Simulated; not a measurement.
# AgLu, a composed functional: a self-consistent calculation at fixed positions

Program: an electronic-structure code (development build), plane waves with its own PAW datasets. The cell is a known structure type with other elements put in, at an estimated volume, with no exact symmetry. It was generated, and needn't be a real material.

## Input

Lengths are in Å, energies in eV and positions fractional. Keys for the starting density, mixing and convergence are left out.

```yaml
crystal:
  lattice:
    - [3.66067103, 0.02587275, 0.03413894]
    - [0.02587275, 3.63640659, 0.0530034]
    - [0.03413894, 0.0530034, 3.68386825]
  atoms:
    - { symbol: Ag, position: [0.42694, 0.545393, 0.583507] }
    - { symbol: Lu, position: [0.944785, 0.949913, 0.929266] }
kpoints:
  mp_grid: { grid: [5, 5, 5], shift: [0.5, 0.5, 0.0] }
magnetization:
  spin_polarized: false
scf:
  occupations: { method: gaussian, width: 0.0667 }
  lower_state_search: "off"
hamiltonian:
  pseudopotentials: { kind: paw }
  xc: { exchange: r2scan, correlation: pbesol }
basis:
  ecutwfc: 500
```

## Result

- Free energy: -22367.7218 eV per cell, -11183.8609 eV per atom (its zero depends on the PAW datasets)
- Energy extrapolated to zero smearing: -22367.7203 eV per cell
- Valence electrons: 44
- k-points at the start of the run: 63
- Spin: not polarised

Electrons near each atom are the smooth valence density's integral over a sphere (radii in Å: Ag 1.40, Lu 1.40). The spheres may overlap, only waves up to 11 Å⁻¹ are summed, and the values aren't ionic charges.

| Atom | Electrons |
|---|---|
| Ag 1 | 18.21 |
| Lu 2 | 22.82 |

Long-wave Fourier components of the smooth valence density, as its integral over the cell times exp(-iG·r), in electrons:

| h k l | d, Å | Re | Im |
|---|---|---|---|
| 0 0 1 | 3.682 | 4.72 | 15.4 |
| 1 0 0 | 3.660 | 4.97 | 0.08 |
| 0 1 0 | 3.635 | 4.25 | 9.90 |
| 0 1 1 | 2.625 | 19.1 | 2.63 |
| 1 0 1 | 2.620 | 22.3 | 10.4 |
| 1 1 0 | 2.597 | 23.4 | 11.5 |
| 1 0 -1 | 2.572 | 21.6 | 7.72 |
| 1 -1 0 | 2.562 | 23.6 | 7.99 |
| 0 1 -1 | 2.550 | 26.0 | 0.61 |
| 1 1 1 | 2.157 | -2.42 | 15.3 |
| 1 -1 -1 | 2.110 | 9.63 | -13.8 |
| 1 -1 1 | 2.095 | 3.17 | 4.15 |
| 1 1 -1 | 2.090 | 6.18 | -2.80 |
| 0 0 2 | 1.841 | 10.9 | 2.52 |

This state isn't known to be the ground state.
